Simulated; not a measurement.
# Sn4Gd4Ni3Ir, PBE: a self-consistent calculation at fixed positions

Program: an electronic-structure code (development build), plane waves with its own PAW datasets. The cell is a crystal's, with a point defect. It was generated, and needn't be a real material.

## Input

Lengths are in Å, energies in eV and positions fractional. Keys for the starting density, mixing and convergence are left out.

```yaml
crystal:
  lattice:
    - [7.259101, 0.074045, 0.009225]
    - [0.045837, 4.463878, -0.046881]
    - [0.009793, -0.080399, 7.792975]
  atoms:
    - { symbol: Sn, position: [0.302799, 0.242605, 0.400451] }
    - { symbol: Sn, position: [0.204574, 0.751483, 0.909209] }
    - { symbol: Sn, position: [0.806375, 0.251435, 0.087713] }
    - { symbol: Sn, position: [0.684817, 0.756497, 0.598281] }
    - { symbol: Gd, position: [0.998485, 0.247886, 0.700207] }
    - { symbol: Gd, position: [0.494724, 0.74955, 0.197483] }
    - { symbol: Gd, position: [0.499687, 0.250253, 0.801109] }
    - { symbol: Gd, position: [0.00397, 0.7406, 0.299748] }
    - { symbol: Ni, position: [0.192637, 0.253491, 0.092695] }
    - { symbol: Ni, position: [0.30045, 0.749838, 0.59241] }
    - { symbol: Ir, position: [0.701426, 0.252786, 0.412812] }
    - { symbol: Ni, position: [0.800872, 0.752941, 0.912019] }
kpoints:
  mp_grid: { grid: [3, 4, 3], shift: [0.0, 0.5, 0.0] }
magnetization:
  spin_polarized: false
scf:
  occupations: { method: fermi_dirac }
  lower_state_search: "off"
hamiltonian:
  pseudopotentials: { kind: paw }
  xc: pbe
basis:
  ecutwfc: 420
```

## Result

- Free energy: -90859.7631 eV per cell, -7571.6469 eV per atom (its zero depends on the PAW datasets)
- Energy extrapolated to zero smearing: -90858.0664 eV per cell
- Valence electrons: 199
- k-points at the start of the run: 18
- Spin: not polarised

Electrons near each atom are the smooth valence density's integral over a sphere (radii in Å: Sn 1.40, Gd 1.40, Ni 1.38, Ir 1.40). The spheres may overlap, only waves up to 11 Å⁻¹ are summed, and the values aren't ionic charges.

| Atom | Electrons |
|---|---|
| Sn 1 | 12.48 |
| Sn 2 | 12.48 |
| Sn 3 | 12.50 |
| Sn 4 | 12.51 |
| Gd 5 | 15.87 |
| Gd 6 | 15.89 |
| Gd 7 | 15.91 |
| Gd 8 | 15.88 |
| Ni 9 | 17.60 |
| Ni 10 | 17.56 |
| Ir 11 | 15.97 |
| Ni 12 | 17.58 |

Long-wave Fourier components of the smooth valence density, as its integral over the cell times exp(-iG·r), in electrons:

| h k l | d, Å | Re | Im |
|---|---|---|---|
| 0 0 1 | 7.792 | 2.52 | 1.02 |
| 1 0 0 | 7.258 | 0.23 | -2.69 |
| 1 0 1 | 5.318 | 8.81 | -0.07 |
| 1 0 -1 | 5.303 | 14.3 | 3.74 |
| 0 1 0 | 4.463 | -0.05 | 2.46 |
| 0 1 -1 | 3.908 | 4.51 | -3.30 |
| 0 0 2 | 3.896 | -1.47 | -3.26 |
| 0 1 1 | 3.838 | -5.33 | -0.56 |
| 1 1 0 | 3.837 | -2.06 | -2.84 |
| 1 -1 0 | 3.767 | 0.52 | 3.18 |
| 2 0 0 | 3.629 | -25.2 | 1.53 |
| 1 1 -1 | 3.465 | -14.4 | -2.04 |
| 1 0 2 | 3.437 | -14.6 | 1.77 |
| 1 0 -2 | 3.429 | 16.1 | 0.17 |

This state isn't known to be the ground state.
